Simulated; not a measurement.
# SiSe2, r2SCAN: a self-consistent calculation at fixed positions

Program: an electronic-structure code (development build), plane waves with its own PAW datasets. The cell is a known structure type with other elements put in, at an estimated volume. It was generated, and needn't be a real material.

## Input

Lengths are in Å, energies in eV and positions fractional. Keys for the starting density, mixing and convergence are left out.

```yaml
crystal:
  lattice:
    - [3.998012, 0.0, 0.0]
    - [-1.999006, 3.462381, 0.0]
    - [0.0, 0.0, 6.267912]
  atoms:
    - { symbol: Si, position: [0.0, 0.0, 0.0] }
    - { symbol: Se, position: [0.33333, 0.66667, 0.265] }
    - { symbol: Se, position: [0.66667, 0.33333, 0.735] }
kpoints:
  mp_grid: { grid: [5, 5, 3], shift: [0.0, 0.0, 0.0] }
magnetization:
  spin_polarized: false
scf:
  occupations: { method: gaussian, width: 0.024 }
  lower_state_search: "off"
hamiltonian:
  pseudopotentials: { kind: paw }
  xc: r2scan
basis:
  ecutwfc: 500
```

## Result

- Free energy: -11594.4052 eV per cell, -3864.8017 eV per atom (its zero depends on the PAW datasets)
- Energy extrapolated to zero smearing: -11594.4051 eV per cell
- Valence electrons: 36
- k-points at the start of the run: 12
- Spin: not polarised

Electrons near each atom are the smooth valence density's integral over a sphere (radii in Å: Si 1.40, Se 1.40). The spheres may overlap, only waves up to 11 Å⁻¹ are summed, and the values aren't ionic charges.

| Atom | Electrons |
|---|---|
| Si 1 | 2.60 |
| Se 2 | 14.71 |
| Se 3 | 14.71 |

Long-wave Fourier components of the smooth valence density, as the integral over the cell of the density times exp(-iG·r), in electrons:

| h k l | d, Å | Re | Im |
|---|---|---|---|
| 0 0 1 | 6.268 | 0.12 | 0.00 |
| 1 0 0 | 3.462 | -10.5 | 0.00 |
| 1 -1 0 | 3.462 | -10.5 | 0.00 |
| 0 1 0 | 3.462 | -10.5 | 0.00 |
| 0 0 2 | 3.134 | -20.9 | 0.00 |
| 1 0 1 | 3.031 | -16.9 | 0.00 |
| 1 0 -1 | 3.031 | 20.7 | 0.00 |
| 0 1 1 | 3.031 | 20.7 | 0.00 |
| 0 1 -1 | 3.031 | -16.9 | 0.00 |
| 1 -1 1 | 3.031 | 20.7 | 0.00 |
| 1 -1 -1 | 3.031 | -16.9 | 0.00 |
| 0 1 2 | 2.324 | 6.12 | 0.00 |
| 0 1 -2 | 2.324 | 11.8 | 0.00 |
| 1 0 2 | 2.324 | 11.8 | 0.00 |

This state isn't known to be the ground state.
